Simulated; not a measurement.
# Hg2Pd2, r2SCAN: a self-consistent calculation at fixed positions

Program: an electronic-structure code (development build), plane waves with its own PAW datasets. The cell is strained, with displaced atoms. It was generated, and needn't be a real material.

## Input

Lengths are in Å, energies in eV and positions fractional. Keys for the starting density, mixing and convergence are left out.

```yaml
crystal:
  lattice:
    - [4.379624, -0.009652, -0.039044]
    - [-0.009652, 4.199316, 0.013184]
    - [-0.03364, 0.011359, 3.645618]
  atoms:
    - { symbol: Hg, position: [0.990094, 0.991901, 0.984336] }
    - { symbol: Pd, position: [0.983435, 0.49489, 0.507097] }
    - { symbol: Pd, position: [0.520623, 0.006927, 0.53213] }
    - { symbol: Hg, position: [0.495999, 0.504614, 0.982501] }
kpoints:
  mp_grid: { grid: [4, 4, 5], shift: [0.0, 0.5, 0.5] }
magnetization:
  spin_polarized: false
scf:
  occupations: { method: fermi_dirac }
  lower_state_search: "off"
hamiltonian:
  pseudopotentials: { kind: paw }
  xc: r2scan
basis:
  ecutwfc: 500
```

## Result

- Free energy: -41627.7463 eV per cell, -10406.9366 eV per atom (its zero depends on the PAW datasets)
- Energy extrapolated to zero smearing: -41627.7288 eV per cell
- Valence electrons: 76
- k-points at the start of the run: 40
- Spin: not polarised

Electrons near each atom are the smooth valence density's integral over a sphere (radii in Å: Hg 1.40, Pd 1.40). The spheres may overlap, only waves up to 11 Å⁻¹ are summed, and the values aren't ionic charges.

| Atom | Electrons |
|---|---|
| Hg 1 | 18.78 |
| Pd 2 | 17.36 |
| Pd 3 | 17.40 |
| Hg 4 | 18.77 |

Long-wave Fourier components of the smooth valence density, as its integral over the cell times exp(-iG·r), in electrons:

| h k l | d, Å | Re | Im |
|---|---|---|---|
| 1 0 0 | 4.379 | 0.02 | 3.99 |
| 0 1 0 | 4.199 | -0.02 | 0.15 |
| 0 0 1 | 3.645 | 2.15 | 6.27 |
| 1 -1 0 | 3.038 | 1.72 | 1.00 |
| 1 1 0 | 3.024 | 1.86 | 1.81 |
| 1 0 -1 | 2.827 | 0.13 | -0.27 |
| 1 0 1 | 2.777 | -0.63 | -3.94 |
| 0 1 1 | 2.761 | 0.24 | 3.31 |
| 0 1 -1 | 2.744 | 0.20 | 0.16 |
| 1 -1 -1 | 2.353 | 37.8 | 0.76 |
| 1 1 -1 | 2.337 | 37.4 | 0.96 |
| 1 1 1 | 2.318 | 36.3 | 0.52 |
| 1 -1 1 | 2.314 | 36.6 | 0.28 |
| 2 0 0 | 2.189 | 34.1 | 1.13 |

This state isn't known to be the ground state.
